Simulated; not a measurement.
# O6WSr2Re, a composed functional: a self-consistent calculation at fixed positions

Program: an electronic-structure code (development build), plane waves with its own PAW datasets. The cell is a known structure type with other elements put in, at an estimated volume. It was generated, and needn't be a real material.

## Input

Lengths are in Å, energies in eV and positions fractional. Keys for the starting density, mixing and convergence are left out.

```yaml
crystal:
  lattice:
    - [0.0, 5.595896, 0.0]
    - [5.595896, 0.0, 0.0]
    - [2.797948, 2.797948, -3.984172]
  atoms:
    - { symbol: O, position: [0.227, 0.289, 0.0] }
    - { symbol: O, position: [0.289, 0.773, 0.0] }
    - { symbol: O, position: [0.773, 0.711, 0.0] }
    - { symbol: O, position: [0.711, 0.227, 0.0] }
    - { symbol: O, position: [0.255, 0.255, 0.49] }
    - { symbol: O, position: [0.745, 0.745, 0.51] }
    - { symbol: W, position: [0.5, 0.5, 0.0] }
    - { symbol: Sr, position: [0.75, 0.25, 0.5] }
    - { symbol: Sr, position: [0.25, 0.75, 0.5] }
    - { symbol: Re, position: [0.0, 0.0, 0.0] }
kpoints:
  mp_grid: { grid: [4, 4, 5], shift: [0.5, 0.5, 0.0] }
magnetization:
  spin_polarized: false
scf:
  occupations: { method: fermi_dirac }
  lower_state_search: "off"
hamiltonian:
  pseudopotentials: { kind: paw }
  xc: { exchange: pbe, correlation: lda }
basis:
  ecutwfc: 420
```

## Result

- Free energy: -32059.6707 eV per cell, -3205.9671 eV per atom (its zero depends on the PAW datasets)
- Energy extrapolated to zero smearing: -32059.6059 eV per cell
- Valence electrons: 85
- k-points at the start of the run: 40
- Spin: not polarised

Electrons near each atom are the smooth valence density's integral over a sphere (radii in Å: O 0.95, W 1.40, Sr 1.40, Re 1.40). The spheres may overlap, only waves up to 11 Å⁻¹ are summed, and the values aren't ionic charges.

| Atom | Electrons |
|---|---|
| O 1 | 5.83 |
| O 2 | 5.83 |
| O 3 | 5.83 |
| O 4 | 5.83 |
| O 5 | 5.83 |
| O 6 | 5.83 |
| W 7 | 13.51 |
| Sr 8 | 8.06 |
| Sr 9 | 8.06 |
| Re 10 | 14.07 |

Long-wave Fourier components of the smooth valence density, as its integral over the cell times exp(-iG·r), in electrons:

| h k l | d, Å | Re | Im |
|---|---|---|---|
| 0 1 0 | 4.580 | -0.29 | 0.00 |
| 0 1 1 | 4.580 | -0.29 | 0.00 |
| 1 0 0 | 4.580 | -0.29 | 0.00 |
| 1 0 1 | 4.580 | -0.29 | 0.00 |
| 0 0 1 | 3.984 | 17.8 | 0.00 |
| 1 1 1 | 3.957 | 17.0 | 0.00 |
| 1 -1 0 | 3.957 | 17.0 | 0.00 |
| 1 1 0 | 2.808 | 13.6 | 0.00 |
| 1 1 2 | 2.808 | 13.6 | 0.00 |
| 1 -1 1 | 2.808 | 13.6 | 0.00 |
| 1 -1 -1 | 2.808 | 13.6 | 0.00 |
| 0 2 1 | 2.798 | 15.5 | 0.00 |
| 2 0 1 | 2.798 | 15.5 | 0.00 |
| 0 1 2 | 2.400 | 0.81 | 0.00 |

This state isn't known to be the ground state.
